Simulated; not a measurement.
# Sb4Ti2, PBE: a self-consistent calculation at fixed positions

Program: an electronic-structure code (development build), plane waves with its own PAW datasets. The cell is strained, with displaced atoms. It was generated, and needn't be a real material.

## Input

Lengths are in Å, energies in eV and positions fractional. Keys for the starting density, mixing and convergence are left out.

```yaml
crystal:
  lattice:
    - [-3.339447, 3.26563, 3.12782]
    - [3.41222, -3.089926, 3.009993]
    - [3.412949, 3.163428, -2.926688]
  atoms:
    - { symbol: Sb, position: [0.714563, 0.189187, 0.833623] }
    - { symbol: Sb, position: [0.137999, 0.371209, 0.516305] }
    - { symbol: Sb, position: [0.319294, 0.832642, 0.210808] }
    - { symbol: Sb, position: [0.789659, 0.596226, 0.467115] }
    - { symbol: Ti, position: [0.258788, 0.258112, 0.014696] }
    - { symbol: Ti, position: [0.778459, 0.806576, 0.979234] }
kpoints:
  mp_grid: { grid: [4, 4, 4], shift: [0.5, 0.0, 0.0] }
magnetization:
  spin_polarized: false
scf:
  occupations: { method: fermi_dirac }
  lower_state_search: "off"
hamiltonian:
  pseudopotentials: { kind: paw }
  xc: pbe
basis:
  ecutwfc: 420
```

## Result

- Free energy: -30938.1469 eV per cell, -5156.3578 eV per atom (its zero depends on the PAW datasets)
- Energy extrapolated to zero smearing: -30938.0939 eV per cell
- Valence electrons: 84
- k-points at the start of the run: 32
- Spin: not polarised

Electrons near each atom are the smooth valence density's integral over a sphere (radii in Å: Sb 1.40, Ti 1.40). The spheres may overlap, only waves up to 11 Å⁻¹ are summed, and the values aren't ionic charges.

| Atom | Electrons |
|---|---|
| Sb 1 | 13.24 |
| Sb 2 | 13.19 |
| Sb 3 | 13.13 |
| Sb 4 | 13.23 |
| Ti 5 | 10.92 |
| Ti 6 | 10.93 |

Long-wave Fourier components of the smooth valence density, as its integral over the cell times exp(-iG·r), in electrons:

| h k l | d, Å | Re | Im |
|---|---|---|---|
| 0 0 1 | 4.725 | 4.54 | -2.08 |
| 1 -1 0 | 4.627 | 0.98 | 3.19 |
| 0 1 0 | 4.612 | -4.64 | -3.09 |
| 1 0 0 | 4.571 | 4.10 | 3.06 |
| 1 0 -1 | 4.508 | 7.28 | -2.24 |
| 0 1 -1 | 4.307 | 4.30 | -1.40 |
| 1 -1 -1 | 3.411 | 9.50 | 0.51 |
| 1 -1 1 | 3.210 | -0.99 | 1.95 |
| 1 1 -1 | 3.064 | 20.3 | 8.96 |
| 0 1 1 | 2.777 | 30.7 | -1.36 |
| 1 0 1 | 2.711 | -21.3 | 2.66 |
| 2 -1 -1 | 2.692 | -26.3 | -4.43 |
| 1 -2 0 | 2.677 | -18.6 | 0.44 |
| 1 0 -2 | 2.671 | 29.1 | 3.24 |

This state isn't known to be the ground state.
